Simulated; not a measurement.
# Nd4La4Mg4, a composed functional: a self-consistent calculation at fixed positions

Program: an electronic-structure code (development build), plane waves with its own PAW datasets. The cell is a known structure type with other elements put in, at an estimated volume. It was generated, and needn't be a real material.

## Input

Lengths are in Å, energies in eV and positions fractional. Keys for the starting density, mixing and convergence are left out.

```yaml
crystal:
  lattice:
    - [8.20567912, 0.0, 0.0]
    - [0.0, 4.92417856, 0.0]
    - [0.0, 0.0, 8.88112168]
  atoms:
    - { symbol: Nd, position: [0.01061, 0.25, 0.69129] }
    - { symbol: Nd, position: [0.48939, 0.75, 0.19129] }
    - { symbol: Nd, position: [0.51061, 0.25, 0.80871] }
    - { symbol: Nd, position: [0.98939, 0.75, 0.30871] }
    - { symbol: La, position: [0.27654, 0.25, 0.39392] }
    - { symbol: La, position: [0.22346, 0.75, 0.89392] }
    - { symbol: La, position: [0.77654, 0.25, 0.10608] }
    - { symbol: La, position: [0.72346, 0.75, 0.60608] }
    - { symbol: Mg, position: [0.15234, 0.25, 0.06949] }
    - { symbol: Mg, position: [0.34766, 0.75, 0.56949] }
    - { symbol: Mg, position: [0.65234, 0.25, 0.43051] }
    - { symbol: Mg, position: [0.84766, 0.75, 0.93051] }
kpoints:
  mp_grid: { grid: [3, 4, 2], shift: [0.0, 0.5, 0.0] }
magnetization:
  spin_polarized: false
scf:
  occupations: { method: gaussian, width: 0.0199 }
hamiltonian:
  pseudopotentials: { kind: paw }
  xc: { exchange: r2scan, correlation: pbesol }
basis:
  ecutwfc: 500
```

## Result

- Free energy: -62220.6162 eV per cell, -5185.0513 eV per atom (its zero depends on the PAW datasets)
- Energy extrapolated to zero smearing: -62220.6127 eV per cell
- Valence electrons: 140
- k-points at the start of the run: 12 (the crystal's symmetry wasn't imposed)
- Spin: not polarised

Electrons near each atom are the smooth valence density's integral over a sphere (radii in Å: Nd 1.40, La 1.40, Mg 1.40). The spheres may overlap, only waves up to 11 Å⁻¹ are summed, and the values aren't ionic charges.

| Atom | Electrons |
|---|---|
| Nd 1 | 11.51 |
| Nd 2 | 11.51 |
| Nd 3 | 11.51 |
| Nd 4 | 11.51 |
| La 5 | 8.36 |
| La 6 | 8.36 |
| La 7 | 8.36 |
| La 8 | 8.36 |
| Mg 9 | 9.07 |
| Mg 10 | 9.07 |
| Mg 11 | 9.07 |
| Mg 12 | 9.07 |

Long-wave Fourier components of the smooth valence density, as its integral over the cell times exp(-iG·r), in electrons:

| h k l | d, Å | Re | Im |
|---|---|---|---|
| 1 0 1 | 6.027 | 7.02 | 0.00 |
| 1 0 -1 | 6.027 | 7.02 | 0.00 |
| 0 0 2 | 4.441 | -0.63 | 0.00 |
| 0 1 1 | 4.306 | 4.91 | 0.00 |
| 0 1 -1 | 4.306 | -4.91 | 0.00 |
| 1 1 0 | 4.222 | 0.00 | -0.03 |
| 1 -1 0 | 4.222 | 0.00 | -0.03 |
| 2 0 0 | 4.103 | 1.54 | 0.00 |
| 1 0 2 | 3.905 | 0.49 | 0.00 |
| 1 0 -2 | 3.905 | -0.49 | 0.00 |
| 1 1 1 | 3.813 | -5.32 | 0.00 |
| 1 1 -1 | 3.813 | -5.32 | 0.00 |
| 1 -1 1 | 3.813 | 5.32 | 0.00 |
| 1 -1 -1 | 3.813 | 5.32 | 0.00 |

This state isn't known to be the ground state.
